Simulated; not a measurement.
# NdYb2AuIn3Ge2, r2SCAN: a self-consistent calculation at fixed positions

Program: an electronic-structure code (development build), plane waves with its own PAW datasets. The cell is a crystal's, with a point defect. It was generated, and needn't be a real material.

## Input

Lengths are in Å, energies in eV and positions fractional. Keys for the starting density, mixing and convergence are left out.

```yaml
crystal:
  lattice:
    - [7.568127, -0.037988, 0.182222]
    - [-3.816962, 6.062075, 0.057999]
    - [0.110126, 0.104055, 4.554517]
  atoms:
    - { symbol: Nd, position: [0.407841, 0.98302, 0.49558] }
    - { symbol: Yb, position: [0.574307, 0.586572, 0.509825] }
    - { symbol: Yb, position: [0.005171, 0.426769, 0.494186] }
    - { symbol: Au, position: [0.013594, 0.019617, 0.492698] }
    - { symbol: In, position: [0.753929, 0.997737, 0.998101] }
    - { symbol: In, position: [0.263199, 0.260191, 0.014635] }
    - { symbol: In, position: [0.986667, 0.751261, 0.986093] }
    - { symbol: Ge, position: [0.347132, 0.677218, 0.986058] }
    - { symbol: Ge, position: [0.647495, 0.320663, 0.992321] }
kpoints:
  mp_grid: { grid: [3, 3, 4], shift: [0.0, 0.5, 0.5] }
magnetization:
  spin_polarized: false
scf:
  occupations: { method: fermi_dirac }
  lower_state_search: standard
hamiltonian:
  pseudopotentials: { kind: paw }
  xc: r2scan
basis:
  ecutwfc: 500
```

## Result

- Free energy: -73564.8798 eV per cell, -8173.8755 eV per atom (its zero depends on the PAW datasets)
- Energy extrapolated to zero smearing: -73564.6113 eV per cell
- Valence electrons: 148
- k-points at the start of the run: 18
- Spin: not polarised

Electrons near each atom are the smooth valence density's integral over a sphere (radii in Å: Nd 1.40, Yb 1.40, Au 1.40, In 1.40, Ge 1.40). The spheres may overlap, only waves up to 11 Å⁻¹ are summed, and the values aren't ionic charges.

| Atom | Electrons |
|---|---|
| Nd 1 | 11.57 |
| Yb 2 | 22.05 |
| Yb 3 | 22.02 |
| Au 4 | 17.97 |
| In 5 | 11.55 |
| In 6 | 11.61 |
| In 7 | 11.52 |
| Ge 8 | 13.10 |
| Ge 9 | 13.03 |

Long-wave Fourier components of the smooth valence density, as its integral over the cell times exp(-iG·r), in electrons:

| h k l | d, Å | Re | Im |
|---|---|---|---|
| 1 -1 0 | 6.444 | 9.96 | 7.01 |
| 1 0 0 | 6.374 | 5.23 | 2.01 |
| 0 1 0 | 6.038 | -10.1 | 0.84 |
| 0 0 1 | 4.546 | -11.3 | 1.21 |
| 1 0 1 | 3.823 | -14.6 | -3.45 |
| 2 -1 0 | 3.780 | -1.65 | 6.20 |
| 1 -1 1 | 3.743 | -8.34 | -7.25 |
| 0 1 1 | 3.719 | 6.31 | -2.16 |
| 1 -1 -1 | 3.687 | -9.20 | -6.95 |
| 1 0 -1 | 3.591 | -11.8 | 0.71 |
| 1 -2 0 | 3.571 | 14.4 | -9.22 |
| 0 1 -1 | 3.551 | 12.1 | 1.26 |
| 1 1 0 | 3.535 | 12.1 | -11.4 |
| 2 -2 0 | 3.222 | 23.8 | -6.25 |

This state isn't known to be the ground state.
